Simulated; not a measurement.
# Ca4Ag2As4, a composed functional: a self-consistent calculation at fixed positions

Program: an electronic-structure code (development build), plane waves with its own PAW datasets. The cell is a known structure type with other elements put in, at an estimated volume. It was generated, and needn't be a real material.

## Input

Lengths are in Å, energies in eV and positions fractional. Keys for the starting density, mixing and convergence are left out.

```yaml
crystal:
  lattice:
    - [4.29833, 0.0, 0.0]
    - [2.149165, -8.235758, 0.0]
    - [0.0, 0.0, -7.217937]
  atoms:
    - { symbol: Ca, position: [0.2991, 0.4018, 0.42792] }
    - { symbol: Ca, position: [0.7009, 0.5982, 0.92792] }
    - { symbol: Ca, position: [0.46511, 0.06978, 0.76894] }
    - { symbol: Ca, position: [0.53489, 0.93022, 0.26894] }
    - { symbol: Ag, position: [0.09901, 0.80198, 0.60833] }
    - { symbol: Ag, position: [0.90099, 0.19802, 0.10833] }
    - { symbol: As, position: [0.06242, 0.87516, 0.97878] }
    - { symbol: As, position: [0.93758, 0.12484, 0.47878] }
    - { symbol: As, position: [0.32034, 0.35932, 0.0047] }
    - { symbol: As, position: [0.67966, 0.64068, 0.5047] }
kpoints:
  mp_grid: { grid: [4, 3, 3], shift: [0.0, 0.5, 0.0] }
magnetization:
  spin_polarized: false
scf:
  occupations: { method: fermi_dirac, width: 0.0163 }
  lower_state_search: "off"
hamiltonian:
  pseudopotentials: { kind: paw }
  xc: { exchange: r2scan, correlation: pbesol }
basis:
  ecutwfc: 500
```

## Result

- Free energy: -42015.8426 eV per cell, -4201.5843 eV per atom (its zero depends on the PAW datasets)
- Energy extrapolated to zero smearing: -42015.8399 eV per cell
- Valence electrons: 138
- k-points at the start of the run: 14
- Spin: not polarised

Electrons near each atom are the smooth valence density's integral over a sphere (radii in Å: Ca 1.40, Ag 1.40, As 1.40). The spheres may overlap, only waves up to 11 Å⁻¹ are summed, and the values aren't ionic charges.

| Atom | Electrons |
|---|---|
| Ca 1 | 8.35 |
| Ca 2 | 8.35 |
| Ca 3 | 8.41 |
| Ca 4 | 8.41 |
| Ag 5 | 18.08 |
| Ag 6 | 18.08 |
| As 7 | 14.12 |
| As 8 | 14.12 |
| As 9 | 14.14 |
| As 10 | 14.14 |

Long-wave Fourier components of the smooth valence density, as its integral over the cell times exp(-iG·r), in electrons:

| h k l | d, Å | Re | Im |
|---|---|---|---|
| 0 1 0 | 8.236 | 15.2 | 0.00 |
| 0 1 1 | 5.428 | -20.1 | -18.9 |
| 0 1 -1 | 5.428 | 20.1 | -18.9 |
| 1 0 0 | 4.159 | 18.8 | 0.00 |
| 1 1 0 | 4.159 | 18.8 | 0.00 |
| 0 2 0 | 4.118 | -15.2 | 0.00 |
| 0 0 2 | 3.609 | 45.8 | -9.96 |
| 1 0 1 | 3.604 | 8.32 | -5.67 |
| 1 0 -1 | 3.604 | -8.32 | -5.67 |
| 1 1 1 | 3.604 | -8.32 | 5.67 |
| 1 1 -1 | 3.604 | 8.32 | 5.67 |
| 0 2 1 | 3.577 | 1.87 | 19.2 |
| 0 2 -1 | 3.577 | -1.87 | 19.2 |
| 1 2 0 | 3.385 | 21.6 | 0.00 |

This state isn't known to be the ground state.
